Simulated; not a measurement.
# DyO6RhBa2, PBE: a self-consistent calculation at fixed positions

Program: an electronic-structure code (development build), plane waves with its own PAW datasets. The cell is a known structure type with other elements put in, then strained and with its atoms displaced. It was generated, and needn't be a real material.

## Input

Lengths are in Å, energies in eV and positions fractional. Keys for the starting density, mixing and convergence are left out.

```yaml
crystal:
  lattice:
    - [-0.00032, 4.12227, 4.120439]
    - [4.122401, -0.00244, 4.12256]
    - [4.121637, 4.123626, -0.001676]
  atoms:
    - { symbol: Dy, position: [0.49466, 0.496403, 0.50873] }
    - { symbol: O, position: [0.748995, 0.250588, 0.246527] }
    - { symbol: O, position: [0.252965, 0.754163, 0.253273] }
    - { symbol: O, position: [0.252125, 0.75394, 0.746857] }
    - { symbol: O, position: [0.749523, 0.250714, 0.737604] }
    - { symbol: O, position: [0.256288, 0.242316, 0.752463] }
    - { symbol: O, position: [0.754837, 0.751812, 0.243335] }
    - { symbol: Rh, position: [0.015923, 0.995254, 0.987002] }
    - { symbol: Ba, position: [0.256657, 0.239823, 0.251869] }
    - { symbol: Ba, position: [0.754154, 0.7514, 0.752389] }
kpoints:
  mp_grid: { grid: [4, 4, 4], shift: [0.0, 0.0, 0.0] }
magnetization:
  spin_polarized: false
scf:
  occupations: { method: fermi_dirac }
  lower_state_search: "off"
hamiltonian:
  pseudopotentials: { kind: paw }
  xc: pbe
basis:
  ecutwfc: 420
```

## Result

- Free energy: -32315.1034 eV per cell, -3231.5103 eV per atom (its zero depends on the PAW datasets)
- Energy extrapolated to zero smearing: -32314.7394 eV per cell
- Valence electrons: 93
- k-points at the start of the run: 36
- Spin: not polarised

Electrons near each atom are the smooth valence density's integral over a sphere (radii in Å: Dy 1.40, O 0.95, Rh 1.40, Ba 1.40). The spheres may overlap, only waves up to 11 Å⁻¹ are summed, and the values aren't ionic charges.

| Atom | Electrons |
|---|---|
| Dy 1 | 18.84 |
| O 2 | 5.63 |
| O 3 | 5.65 |
| O 4 | 5.69 |
| O 5 | 5.66 |
| O 6 | 5.68 |
| O 7 | 5.63 |
| Rh 8 | 16.45 |
| Ba 9 | 7.39 |
| Ba 10 | 7.39 |

Long-wave Fourier components of the smooth valence density, as its integral over the cell times exp(-iG·r), in electrons:

| h k l | d, Å | Re | Im |
|---|---|---|---|
| 0 1 0 | 4.763 | -1.42 | 0.05 |
| 0 0 1 | 4.762 | -2.64 | 1.94 |
| 1 0 0 | 4.760 | -2.86 | -1.85 |
| 1 1 1 | 4.759 | -3.38 | 0.13 |
| 1 0 1 | 4.124 | 27.7 | -0.31 |
| 1 1 0 | 4.122 | 27.6 | -0.23 |
| 0 1 1 | 4.122 | 27.6 | 1.19 |
| 0 1 -1 | 2.917 | 20.2 | 0.72 |
| 1 -1 0 | 2.916 | 20.1 | -2.23 |
| 1 1 2 | 2.915 | 20.3 | -0.35 |
| 1 2 1 | 2.915 | 20.2 | 0.65 |
| 1 0 -1 | 2.915 | 20.0 | -0.57 |
| 2 1 1 | 2.914 | 20.2 | -0.47 |
| 1 -1 1 | 2.488 | -1.29 | 0.06 |

This state isn't known to be the ground state.
